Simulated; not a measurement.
# O8Ni2La4, PBE +U: a self-consistent calculation at fixed positions

Program: an electronic-structure code (development build), plane waves with its own PAW datasets. The cell is a known structure type with other elements put in, at an estimated volume. It was generated, and needn't be a real material.

## Input

Lengths are in Å, energies in eV and positions fractional. Keys for the starting density, mixing and convergence are left out.

```yaml
crystal:
  lattice:
    - [-2.69906659, 2.721202, 0.0]
    - [2.69906659, 0.0, 6.62566743]
    - [5.39813319, 5.442404, 0.0]
  symmetry: { detect: false, time_reversal: true }
  atoms:
    - { symbol: O, position: [0.0, 0.0, 0.25] }
    - { symbol: O, position: [0.0, 0.0, 0.75] }
    - { symbol: O, position: [0.5, 0.0, 0.0] }
    - { symbol: O, position: [0.5, 0.0, 0.5] }
    - { symbol: O, position: [0.182, 0.364, 0.409] }
    - { symbol: O, position: [0.182, 0.364, 0.909] }
    - { symbol: O, position: [0.818, 0.636, 0.091] }
    - { symbol: O, position: [0.818, 0.636, 0.591] }
    - { symbol: Ni, position: [0.0, 0.0, 0.0], spin: 2.0 }
    - { symbol: Ni, position: [0.0, 0.0, 0.5], spin: 2.0 }
    - { symbol: La, position: [0.362, 0.724, 0.319] }
    - { symbol: La, position: [0.362, 0.724, 0.819] }
    - { symbol: La, position: [0.638, 0.276, 0.181] }
    - { symbol: La, position: [0.638, 0.276, 0.681] }
kpoints:
  mp_grid: { grid: [5, 3, 3], shift: [0.0, 0.0, 0.5] }
magnetization:
  spin_polarized: true
scf:
  occupations: { method: fermi_dirac }
  lower_state_search: standard
hamiltonian:
  pseudopotentials: { kind: paw }
  xc: pbe
  hubbard:
    projectors: all-electron-ortho-atomic
    sites: [{ species: Ni, l: d, u_eff: 6.9 }, { species: O, l: p, u_eff: 0.0 }]
    v: [{ species: [Ni, O], l: [d, p], v: 1.02, r_cut: 2.3 }]
basis:
  ecutwfc: 420
```

## Result

- Free energy: -41232.5782 eV per cell, -2945.1842 eV per atom (its zero depends on the PAW datasets)
- Energy extrapolated to zero smearing: -41232.5779 eV per cell
- Valence electrons: 128
- k-points at the start of the run: 23
- Spin: collinear
- Total spin moment of the cell: about 0.0 μB

Electrons near each atom are the smooth valence density's integral over a sphere (radii in Å: O 0.95, Ni 1.38, La 1.40). The spheres may overlap, only waves up to 11 Å⁻¹ are summed, and the values aren't ionic charges. The spin moments are the program's own, from other spheres that don't overlap.

| Atom | Electrons | Spin moment, μB |
|---|---|---|
| O 1 | 5.74 | 0.00 |
| O 2 | 5.74 | 0.00 |
| O 3 | 5.75 | 0.06 |
| O 4 | 5.75 | -0.06 |
| O 5 | 5.60 | -0.04 |
| O 6 | 5.60 | 0.04 |
| O 7 | 5.60 | 0.04 |
| O 8 | 5.60 | -0.04 |
| Ni 9 | 18.20 | 1.61 |
| Ni 10 | 18.20 | -1.61 |
| La 11 | 8.16 | 0.00 |
| La 12 | 8.16 | 0.00 |
| La 13 | 8.16 | 0.00 |
| La 14 | 8.16 | 0.00 |

Long-wave Fourier components of the smooth valence density, as its integral over the cell times exp(-iG·r), in electrons:

| h k l | d, Å | Re | Im |
|---|---|---|---|
| 0 1 0 | 6.626 | 35.8 | 0.00 |
| 0 0 2 | 3.682 | 23.6 | 0.00 |
| 0 1 2 | 3.682 | 23.6 | 0.00 |
| 1 0 0 | 3.682 | 23.6 | 0.00 |
| 1 -1 0 | 3.682 | 23.6 | 0.00 |
| 0 2 0 | 3.313 | 27.1 | 0.00 |
| 0 1 -2 | 2.895 | 22.4 | 0.00 |
| 0 2 2 | 2.895 | 22.4 | 0.00 |
| 1 1 0 | 2.895 | 22.4 | 0.00 |
| 1 -2 0 | 2.895 | 22.4 | 0.00 |
| 1 0 2 | 2.721 | 39.3 | 0.00 |
| 1 -1 -2 | 2.699 | 38.9 | 0.00 |
| 1 1 2 | 2.517 | -3.69 | 0.00 |
| 1 -1 2 | 2.517 | -3.69 | 0.00 |

This state isn't known to be the ground state.
